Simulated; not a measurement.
# Zr2Mn4, a composed functional: a self-consistent calculation at fixed positions

Program: an electronic-structure code (development build), plane waves with its own PAW datasets. The cell is a known structure type with other elements put in, then strained and with its atoms displaced. It was generated, and needn't be a real material.

## Input

Lengths are in Å, energies in eV and positions fractional. Keys for the starting density, mixing and convergence are left out.

```yaml
crystal:
  lattice:
    - [-0.076591, 3.638473, 3.814671]
    - [3.614271, -0.024732, 3.762812]
    - [3.576543, 3.548885, 0.012997]
  atoms:
    - { symbol: Zr, position: [0.052237, 0.92799, 0.026675] }
    - { symbol: Zr, position: [0.23444, 0.226717, 0.276157] }
    - { symbol: Mn, position: [0.611328, 0.650477, 0.570515], spin: 4.5 }
    - { symbol: Mn, position: [0.072752, 0.690706, 0.635517], spin: 4.5 }
    - { symbol: Mn, position: [0.684608, 0.545394, 0.139843], spin: 4.5 }
    - { symbol: Mn, position: [0.664828, 0.088336, 0.617361], spin: 4.5 }
kpoints:
  mp_grid: { grid: [4, 4, 4], shift: [0, 0, 0] }
magnetization:
  spin_polarized: true
scf:
  occupations: { method: fermi_dirac }
hamiltonian:
  pseudopotentials: { kind: paw }
  xc:
    exchange: pbe
    correlation: pbe
    exx: { coeff: 0.238, omega: 0.105 }
basis:
  ecutwfc: 420
```

## Result

- Free energy: -23961.4795 eV per cell, -3993.5799 eV per atom (its zero depends on the PAW datasets)
- Energy extrapolated to zero smearing: -23961.4401 eV per cell
- Valence electrons: 84
- k-points at the start of the run: 36
- Spin: collinear
- Total spin moment of the cell: about -0.5 μB

Electrons near each atom are the smooth valence density's integral over a sphere (radii in Å: Zr 1.40, Mn 1.40). The spheres may overlap, only waves up to 11 Å⁻¹ are summed, and the values aren't ionic charges. The spin moments are the program's own, from other spheres that don't overlap.

| Atom | Electrons | Spin moment, μB |
|---|---|---|
| Zr 1 | 10.10 | -0.15 |
| Zr 2 | 10.08 | -0.06 |
| Mn 3 | 14.57 | 3.64 |
| Mn 4 | 14.86 | 3.18 |
| Mn 5 | 14.60 | -3.59 |
| Mn 6 | 14.76 | -3.31 |

Long-wave Fourier components of the smooth valence density, as its integral over the cell times exp(-iG·r), in electrons:

| h k l | d, Å | Re | Im |
|---|---|---|---|
| 1 0 0 | 4.324 | -0.86 | 13.5 |
| 0 1 0 | 4.246 | -4.42 | 13.9 |
| 1 1 1 | 4.203 | -13.2 | -6.69 |
| 0 0 1 | 4.183 | -13.7 | 3.87 |
| 1 1 0 | 3.782 | 2.02 | -0.79 |
| 0 1 1 | 3.632 | -11.3 | 2.27 |
| 1 0 1 | 3.604 | 3.82 | -3.33 |
| 1 0 -1 | 2.633 | 9.93 | -5.71 |
| 2 1 1 | 2.632 | 9.44 | -11.2 |
| 1 2 1 | 2.607 | 6.75 | -0.69 |
| 1 -1 0 | 2.600 | 8.10 | -10.6 |
| 0 1 -1 | 2.587 | 8.57 | -10.4 |
| 1 1 2 | 2.519 | 10.5 | -7.34 |
| 2 1 0 | 2.286 | 12.8 | 16.4 |

This state isn't known to be the ground state.
